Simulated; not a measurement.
# LaB2Ru3, HSE06: a self-consistent calculation at fixed positions

Program: an electronic-structure code (development build), plane waves with its own PAW datasets. The cell is a known structure type with other elements put in, then strained and with its atoms displaced. It was generated, and needn't be a real material.

## Input

Lengths are in Å, energies in eV and positions fractional. Keys for the starting density, mixing and convergence are left out.

```yaml
crystal:
  lattice:
    - [2.739511, 4.629024, -0.061496]
    - [-2.811882, 4.670807, -0.123166]
    - [0.034039, -0.058847, 3.227413]
  atoms:
    - { symbol: La, position: [0.011722, 0.013386, 0.009833] }
    - { symbol: B, position: [0.357804, 0.329225, 0.984305] }
    - { symbol: B, position: [0.634185, 0.697463, 0.994703] }
    - { symbol: Ru, position: [0.5011, 0.515622, 0.511264] }
    - { symbol: Ru, position: [0.506778, 0.987169, 0.50147] }
    - { symbol: Ru, position: [0.02031, 0.502974, 0.48401] }
kpoints:
  mp_grid: { grid: [2, 2, 4], shift: [0, 0, 0] }
magnetization:
  spin_polarized: false
scf:
  occupations: { method: fermi_dirac }
hamiltonian:
  pseudopotentials: { kind: paw }
  xc: hse06
basis:
  ecutwfc: 420
```

## Result

The hybrid ran on the mesh above. Its free energy and density were then corrected to a 4×4×6 mesh, by adding the change that a PBE run showed between the two meshes.

- Free energy: -24209.9422 eV per cell, -4034.9904 eV per atom (its zero depends on the PAW datasets)
- Valence electrons: 65
- k-points at the start of the run: 12
- Spin: not polarised

Electrons near each atom are the smooth valence density's integral over a sphere (radii in Å: La 1.40, B 1.15, Ru 1.40). The spheres may overlap, only waves up to 11 Å⁻¹ are summed, and the values aren't ionic charges.

| Atom | Electrons |
|---|---|
| La 1 | 8.31 |
| B 2 | 2.91 |
| B 3 | 3.05 |
| Ru 4 | 15.57 |
| Ru 5 | 15.59 |
| Ru 6 | 15.34 |

Long-wave Fourier components of the smooth valence density, as the integral over the cell of the density times exp(-iG·r), in electrons:

| h k l | d, Å | Re | Im |
|---|---|---|---|
| 0 1 0 | 4.796 | -7.63 | 2.12 |
| 1 0 0 | 4.734 | -8.78 | -1.60 |
| 1 1 0 | 4.647 | -7.80 | -0.96 |
| 0 0 1 | 3.225 | -23.3 | -0.27 |
| 1 -1 0 | 2.775 | -3.44 | 3.25 |
| 0 1 -1 | 2.724 | 11.1 | -1.99 |
| 1 2 0 | 2.722 | -3.41 | -1.83 |
| 1 1 -1 | 2.698 | 10.8 | -1.63 |
| 2 1 0 | 2.688 | -3.24 | 2.54 |
| 1 0 -1 | 2.667 | 10.5 | 2.28 |
| 1 0 1 | 2.664 | 10.3 | -1.45 |
| 0 1 1 | 2.631 | 10.5 | -1.79 |
| 1 1 1 | 2.604 | 10.4 | 0.68 |
| 0 2 0 | 2.398 | 23.6 | -0.67 |

This state isn't known to be the ground state.
